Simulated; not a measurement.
# P6Ti8, PBE: a self-consistent calculation at fixed positions

Program: an electronic-structure code (development build), plane waves with its own PAW datasets. The cell matches entry 1539452 of the Crystallography Open Database, at 1.008 times its volume per atom.

## Input

Lengths are in Å, energies in eV and positions fractional. Keys for the starting density, mixing and convergence are left out.

```yaml
crystal:
  lattice:
    - [-3.725395, 3.725395, 3.725395]
    - [3.725395, -3.725395, 3.725395]
    - [3.725395, 3.725395, -3.725395]
  atoms:
    - { symbol: P, position: [0.25, 0.625, 0.375] }
    - { symbol: P, position: [0.375, 0.25, 0.625] }
    - { symbol: P, position: [0.75, 0.875, 0.125] }
    - { symbol: P, position: [0.125, 0.75, 0.875] }
    - { symbol: P, position: [0.625, 0.375, 0.25] }
    - { symbol: P, position: [0.875, 0.125, 0.75] }
    - { symbol: Ti, position: [0.148, 0.148, 0.148] }
    - { symbol: Ti, position: [0.852, 0.5, 0.0] }
    - { symbol: Ti, position: [0.5, 0.0, 0.352] }
    - { symbol: Ti, position: [0.0, 0.852, 0.5] }
    - { symbol: Ti, position: [0.352, 0.5, 0.0] }
    - { symbol: Ti, position: [0.648, 0.648, 0.648] }
    - { symbol: Ti, position: [0.0, 0.352, 0.5] }
    - { symbol: Ti, position: [0.5, 0.0, 0.852] }
kpoints:
  mp_grid: { grid: [4, 4, 4], shift: [0.5, 0.5, 0.5] }
magnetization:
  spin_polarized: false
scf:
  occupations: { method: fermi_dirac }
  lower_state_search: "off"
hamiltonian:
  pseudopotentials: { kind: paw }
  xc: pbe
basis:
  ecutwfc: 420
```

## Result

- Free energy: -24547.9609 eV per cell, -1753.4258 eV per atom (its zero depends on the PAW datasets)
- Energy extrapolated to zero smearing: -24547.8010 eV per cell
- Valence electrons: 126
- k-points at the start of the run: 6
- Spin: not polarised

Electrons near each atom are the smooth valence density's integral over a sphere (radii in Å: P 1.39, Ti 1.40). The spheres may overlap, only waves up to 11 Å⁻¹ are summed, and the values aren't ionic charges.

| Atom | Electrons |
|---|---|
| P 1 | 4.89 |
| P 2 | 4.89 |
| P 3 | 4.89 |
| P 4 | 4.89 |
| P 5 | 4.89 |
| P 6 | 4.89 |
| Ti 7 | 11.12 |
| Ti 8 | 11.12 |
| Ti 9 | 11.12 |
| Ti 10 | 11.12 |
| Ti 11 | 11.12 |
| Ti 12 | 11.12 |
| Ti 13 | 11.12 |
| Ti 14 | 11.12 |

Long-wave Fourier components of the smooth valence density, as its integral over the cell times exp(-iG·r), in electrons:

| h k l | d, Å | Re | Im |
|---|---|---|---|
| 0 2 -1 | 3.042 | 15.3 | -8.98 |
| 1 1 0 | 3.042 | -15.3 | -8.98 |
| 1 1 -2 | 3.042 | 15.3 | 8.98 |
| 2 0 -1 | 3.042 | -15.3 | 8.98 |
| 0 1 1 | 3.042 | -15.3 | -8.98 |
| 0 1 -2 | 3.042 | -15.3 | -8.98 |
| 1 0 1 | 3.042 | -15.3 | -8.98 |
| 1 0 -2 | 3.042 | 15.3 | 8.98 |
| 1 -2 0 | 3.042 | -15.3 | -8.98 |
| 1 -2 1 | 3.042 | 15.3 | 8.98 |
| 2 -1 0 | 3.042 | 15.3 | -8.98 |
| 2 -1 -1 | 3.042 | 15.3 | -8.98 |
| 0 0 2 | 2.634 | 16.0 | 0.00 |
| 0 2 0 | 2.634 | 16.0 | 0.00 |

This state isn't known to be the ground state.
